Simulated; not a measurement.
# NLu3In, HSE06: a self-consistent calculation at fixed positions

Program: an electronic-structure code (development build), plane waves with its own PAW datasets. The cell is a known structure type with other elements put in, at an estimated volume. It was generated, and needn't be a real material.

## Input

Lengths are in Å, energies in eV and positions fractional. Keys for the starting density, mixing and convergence are left out.

```yaml
crystal:
  lattice:
    - [4.62616, 0.0, 0.0]
    - [0.0, 4.62616, 0.0]
    - [0.0, 0.0, 4.62616]
  atoms:
    - { symbol: "N", position: [0.5, 0.5, 0.5] }
    - { symbol: Lu, position: [0.5, 0.5, 0.0] }
    - { symbol: Lu, position: [0.0, 0.5, 0.5] }
    - { symbol: Lu, position: [0.5, 0.0, 0.5] }
    - { symbol: In, position: [0.0, 0.0, 0.0] }
kpoints:
  mp_grid: { grid: [2, 2, 2], shift: [0, 0, 0] }
magnetization:
  spin_polarized: false
scf:
  occupations: { method: fermi_dirac }
hamiltonian:
  pseudopotentials: { kind: paw }
  xc: hse06
basis:
  ecutwfc: 420
```

## Result

The hybrid ran on the mesh above. Its free energy and density were then corrected to a 4×4×4 mesh, by adding the change that a PBE run showed between the two meshes.

- Free energy: -50187.2440 eV per cell, -10037.4488 eV per atom (its zero depends on the PAW datasets)
- Valence electrons: 93
- k-points at the start of the run: 4
- Spin: not polarised

Electrons near each atom are the smooth valence density's integral over a sphere (radii in Å: N 1.02, Lu 1.40, In 1.40). The spheres may overlap, only waves up to 11 Å⁻¹ are summed, and the values aren't ionic charges.

| Atom | Electrons |
|---|---|
| N 1 | 4.99 |
| Lu 2 | 23.02 |
| Lu 3 | 23.02 |
| Lu 4 | 23.02 |
| In 5 | 11.63 |

Long-wave Fourier components of the smooth valence density, as its integral over the cell times exp(-iG·r), in electrons:

| h k l | d, Å | Re | Im |
|---|---|---|---|
| 0 0 1 | 4.626 | -15.0 | 0.00 |
| 0 1 0 | 4.626 | -15.0 | 0.00 |
| 1 0 0 | 4.626 | -15.0 | 0.00 |
| 0 1 1 | 3.271 | -6.13 | 0.00 |
| 0 1 -1 | 3.271 | -6.13 | 0.00 |
| 1 0 1 | 3.271 | -6.13 | 0.00 |
| 1 0 -1 | 3.271 | -6.13 | 0.00 |
| 1 1 0 | 3.271 | -6.13 | 0.00 |
| 1 -1 0 | 3.271 | -6.13 | 0.00 |
| 1 1 1 | 2.671 | 51.5 | 0.00 |
| 1 1 -1 | 2.671 | 51.5 | 0.00 |
| 1 -1 1 | 2.671 | 51.5 | 0.00 |
| 1 -1 -1 | 2.671 | 51.5 | 0.00 |
| 0 0 2 | 2.313 | 51.5 | 0.00 |

This state isn't known to be the ground state.
